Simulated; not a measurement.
# SrGaHB, RPBE: a self-consistent calculation at fixed positions

Program: an electronic-structure code (development build), plane waves with its own PAW datasets. The cell is a known structure type with other elements put in, at an estimated volume. It was generated, and needn't be a real material.

## Input

Lengths are in Å, energies in eV and positions fractional. Keys for the starting density, mixing and convergence are left out.

```yaml
crystal:
  lattice:
    - [1.98623, 3.440251, 0.0]
    - [-1.98623, 3.440251, 0.0]
    - [0.0, 0.0, 4.744928]
  atoms:
    - { symbol: Sr, position: [0.0, 0.0, 0.0] }
    - { symbol: Ga, position: [0.6667, 0.6666, 0.5494] }
    - { symbol: H, position: [0.6667, 0.6666, 0.9031] }
    - { symbol: B, position: [0.3333, 0.3334, 0.4444] }
kpoints:
  mp_grid: { grid: [5, 5, 4], shift: [0.0, 0.0, 0.5] }
magnetization:
  spin_polarized: false
scf:
  occupations: { method: methfessel_paxton, width: 0.0973 }
  lower_state_search: "off"
hamiltonian:
  pseudopotentials: { kind: paw }
  xc: rpbe
basis:
  ecutwfc: 420
```

## Result

- Free energy: -7512.0935 eV per cell, -1878.0234 eV per atom (its zero depends on the PAW datasets)
- Energy extrapolated to zero smearing: -7512.0915 eV per cell
- Valence electrons: 27
- k-points at the start of the run: 30
- Spin: not polarised

Electrons near each atom are the smooth valence density's integral over a sphere (radii in Å: Sr 1.40, Ga 1.40, H 0.66, B 1.15). The spheres may overlap, only waves up to 11 Å⁻¹ are summed, and the values aren't ionic charges.

| Atom | Electrons |
|---|---|
| Sr 1 | 8.12 |
| Ga 2 | 12.15 |
| H 3 | 0.71 |
| B 4 | 2.44 |

Long-wave Fourier components of the smooth valence density, as its integral over the cell times exp(-iG·r), in electrons:

| h k l | d, Å | Re | Im |
|---|---|---|---|
| 0 0 1 | 4.745 | -4.90 | 3.05 |
| 0 1 0 | 3.440 | -0.74 | 7.62 |
| 1 1 0 | 3.440 | -0.73 | -7.62 |
| 1 0 0 | 3.440 | -0.73 | 7.62 |
| 0 1 1 | 2.785 | 5.60 | -7.05 |
| 0 1 -1 | 2.785 | 11.6 | -4.40 |
| 1 0 1 | 2.785 | 5.59 | -7.05 |
| 1 0 -1 | 2.785 | 11.6 | -4.41 |
| 1 1 1 | 2.785 | 11.6 | 4.41 |
| 1 1 -1 | 2.785 | 5.59 | 7.05 |
| 0 0 2 | 2.373 | 10.5 | -3.48 |
| 1 2 0 | 1.986 | 9.99 | 0.00 |
| 1 -1 0 | 1.986 | 9.99 | 0.00 |
| 2 1 0 | 1.986 | 9.99 | 0.00 |

This state isn't known to be the ground state.
